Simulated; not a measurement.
# Br4PdTa2, PBE: a self-consistent calculation at fixed positions

Program: an electronic-structure code (development build), plane waves with its own PAW datasets. The cell is a known structure type with other elements put in, then strained and with its atoms displaced. It was generated, and needn't be a real material.

## Input

Lengths are in Å, energies in eV and positions fractional. Keys for the starting density, mixing and convergence are left out.

```yaml
crystal:
  lattice:
    - [7.169327, 0.201429, -0.155608]
    - [0.201429, 6.841745, 0.145997]
    - [-0.0905, 0.08491, 4.099327]
  atoms:
    - { symbol: Br, position: [0.240217, 0.237621, 0.984435] }
    - { symbol: Br, position: [0.7461, 0.226749, 0.979933] }
    - { symbol: Br, position: [0.776575, 0.779504, 0.974007] }
    - { symbol: Br, position: [0.220795, 0.751375, 0.019709] }
    - { symbol: Pd, position: [0.985522, 0.012153, 0.978883] }
    - { symbol: Ta, position: [0.500497, 0.01591, 0.527381] }
    - { symbol: Ta, position: [0.991628, 0.497495, 0.471515] }
kpoints:
  mp_grid: { grid: [3, 3, 5], shift: [0.0, 0.5, 0.0] }
magnetization:
  spin_polarized: false
scf:
  occupations: { method: fermi_dirac }
  lower_state_search: "off"
hamiltonian:
  pseudopotentials: { kind: paw }
  xc: pbe
basis:
  ecutwfc: 420
```

## Result

- Free energy: -37961.1959 eV per cell, -5423.0280 eV per atom (its zero depends on the PAW datasets)
- Energy extrapolated to zero smearing: -37960.9346 eV per cell
- Valence electrons: 72
- k-points at the start of the run: 23
- Spin: not polarised

Electrons near each atom are the smooth valence density's integral over a sphere (radii in Å: Br 1.40, Pd 1.40, Ta 1.40). The spheres may overlap, only waves up to 11 Å⁻¹ are summed, and the values aren't ionic charges.

| Atom | Electrons |
|---|---|
| Br 1 | 6.07 |
| Br 2 | 6.28 |
| Br 3 | 6.23 |
| Br 4 | 6.10 |
| Pd 5 | 17.79 |
| Ta 6 | 10.68 |
| Ta 7 | 10.66 |

Long-wave Fourier components of the smooth valence density, as its integral over the cell times exp(-iG·r), in electrons:

| h k l | d, Å | Re | Im |
|---|---|---|---|
| 1 0 0 | 7.155 | 18.7 | 2.13 |
| 0 1 0 | 6.829 | 18.7 | -2.53 |
| 1 1 0 | 5.092 | -4.00 | 3.37 |
| 1 -1 0 | 4.801 | -4.08 | 0.90 |
| 0 0 1 | 4.093 | 13.9 | 2.93 |
| 1 0 -1 | 3.625 | 15.7 | 1.71 |
| 0 1 1 | 3.581 | 15.4 | 4.53 |
| 2 0 0 | 3.577 | 14.1 | 2.38 |
| 1 0 1 | 3.485 | 12.9 | -0.24 |
| 0 1 -1 | 3.445 | 13.2 | -4.63 |
| 0 2 0 | 3.414 | 13.8 | -3.45 |
| 2 1 0 | 3.248 | 10.6 | 0.19 |
| 1 -1 -1 | 3.214 | 25.9 | 0.29 |
| 1 1 1 | 3.191 | 25.3 | 2.48 |

This state isn't known to be the ground state.
